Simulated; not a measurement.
# Dy2BiO2, a composed functional: a self-consistent calculation at fixed positions

Program: an electronic-structure code (development build), plane waves with its own PAW datasets. The cell is a known structure type with other elements put in, at an estimated volume. It was generated, and needn't be a real material.

## Input

Lengths are in Å, energies in eV and positions fractional. Keys for the starting density, mixing and convergence are left out.

```yaml
crystal:
  lattice:
    - [0.0, 3.91840468, 0.0]
    - [3.91840468, 0.0, 0.0]
    - [1.95920284, 1.95920284, -6.67119626]
  atoms:
    - { symbol: Dy, position: [0.344, 0.344, 0.312] }
    - { symbol: Dy, position: [0.656, 0.656, 0.688] }
    - { symbol: Bi, position: [0.0, 0.0, 0.0] }
    - { symbol: O, position: [0.25, 0.75, 0.5] }
    - { symbol: O, position: [0.75, 0.25, 0.5] }
kpoints:
  mp_grid: { grid: [5, 5, 3], shift: [0.5, 0.5, 0.0] }
magnetization:
  spin_polarized: false
scf:
  occupations: { method: fermi_dirac, width: 0.0431 }
  lower_state_search: "off"
hamiltonian:
  pseudopotentials: { kind: paw }
  xc: { exchange: { rpbe: 0.12, b88: 0.88 }, correlation: pbesol }
basis:
  ecutwfc: 420
```

## Result

- Free energy: -34886.7819 eV per cell, -6977.3564 eV per atom (its zero depends on the PAW datasets)
- Energy extrapolated to zero smearing: -34886.6050 eV per cell
- Valence electrons: 67
- k-points at the start of the run: 24
- Spin: not polarised

Electrons near each atom are the smooth valence density's integral over a sphere (radii in Å: Dy 1.40, Bi 1.40, O 0.95). The spheres may overlap, only waves up to 11 Å⁻¹ are summed, and the values aren't ionic charges.

| Atom | Electrons |
|---|---|
| Dy 1 | 17.92 |
| Dy 2 | 17.92 |
| Bi 3 | 12.90 |
| O 4 | 5.64 |
| O 5 | 5.64 |

Long-wave Fourier components of the smooth valence density, as its integral over the cell times exp(-iG·r), in electrons:

| h k l | d, Å | Re | Im |
|---|---|---|---|
| 0 0 1 | 6.671 | -12.1 | 0.00 |
| 0 1 0 | 3.760 | -6.37 | 0.00 |
| 0 1 1 | 3.760 | -6.37 | 0.00 |
| 1 0 0 | 3.760 | -6.37 | 0.00 |
| 1 0 1 | 3.760 | -6.37 | 0.00 |
| 0 0 2 | 3.336 | -0.91 | 0.00 |
| 0 1 2 | 2.940 | 32.2 | 0.00 |
| 0 1 -1 | 2.940 | 32.2 | 0.00 |
| 1 0 2 | 2.940 | 32.2 | 0.00 |
| 1 0 -1 | 2.940 | 32.2 | 0.00 |
| 1 -1 0 | 2.771 | 22.5 | 0.00 |
| 1 1 1 | 2.771 | 22.5 | 0.00 |
| 1 1 2 | 2.559 | 6.03 | 0.00 |
| 1 -1 1 | 2.559 | 6.03 | 0.00 |

A later search on this cell and these settings reached a state 1.2 meV per atom lower, so the state above isn't the ground state.
